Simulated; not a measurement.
# Er2Ru4, PBE: a self-consistent calculation at fixed positions

Program: an electronic-structure code (development build), plane waves with its own PAW datasets. The cell is a known structure type with other elements put in, then strained and with its atoms displaced. It was generated, and needn't be a real material.

## Input

Lengths are in Å, energies in eV and positions fractional. Keys for the starting density, mixing and convergence are left out.

```yaml
crystal:
  lattice:
    - [0.054497, 3.610367, 3.667698]
    - [3.712586, 0.052714, 3.669481]
    - [3.764738, 3.664303, 0.000561]
  atoms:
    - { symbol: Er, position: [0.995538, 0.962897, 0.002562] }
    - { symbol: Er, position: [0.218247, 0.185027, 0.329528] }
    - { symbol: Ru, position: [0.636254, 0.642545, 0.616244] }
    - { symbol: Ru, position: [0.085909, 0.613971, 0.663232] }
    - { symbol: Ru, position: [0.626546, 0.627459, 0.090037] }
    - { symbol: Ru, position: [0.631433, 0.139246, 0.592034] }
kpoints:
  mp_grid: { grid: [4, 4, 4], shift: [0.5, 0.5, 0.0] }
magnetization:
  spin_polarized: false
scf:
  occupations: { method: fermi_dirac }
  lower_state_search: "off"
hamiltonian:
  pseudopotentials: { kind: paw }
  xc: pbe
basis:
  ecutwfc: 420
```

## Result

- Free energy: -47686.2265 eV per cell, -7947.7044 eV per atom (its zero depends on the PAW datasets)
- Energy extrapolated to zero smearing: -47685.6951 eV per cell
- Valence electrons: 108
- k-points at the start of the run: 32
- Spin: not polarised

Electrons near each atom are the smooth valence density's integral over a sphere (radii in Å: Er 1.40, Ru 1.40). The spheres may overlap, only waves up to 11 Å⁻¹ are summed, and the values aren't ionic charges.

| Atom | Electrons |
|---|---|
| Er 1 | 20.27 |
| Er 2 | 20.33 |
| Ru 3 | 15.59 |
| Ru 4 | 15.63 |
| Ru 5 | 15.56 |
| Ru 6 | 15.50 |

Long-wave Fourier components of the smooth valence density, as its integral over the cell times exp(-iG·r), in electrons:

| h k l | d, Å | Re | Im |
|---|---|---|---|
| 1 1 1 | 4.271 | 1.93 | 0.30 |
| 0 0 1 | 4.270 | -6.39 | 3.23 |
| 0 1 0 | 4.189 | 6.34 | 5.02 |
| 1 0 0 | 4.187 | 6.48 | 4.10 |
| 0 1 1 | 3.710 | -6.57 | 4.93 |
| 1 1 0 | 3.668 | -1.98 | -5.59 |
| 1 0 1 | 3.610 | 0.00 | 4.88 |
| 1 1 2 | 2.626 | 25.2 | -3.88 |
| 1 2 1 | 2.609 | 23.0 | 17.4 |
| 1 0 -1 | 2.608 | 23.9 | 3.95 |
| 0 1 -1 | 2.573 | 20.6 | 19.0 |
| 2 1 1 | 2.572 | 25.2 | 8.24 |
| 1 -1 0 | 2.550 | 25.3 | -6.84 |
| 1 2 2 | 2.248 | 22.2 | -13.2 |

This state isn't known to be the ground state.
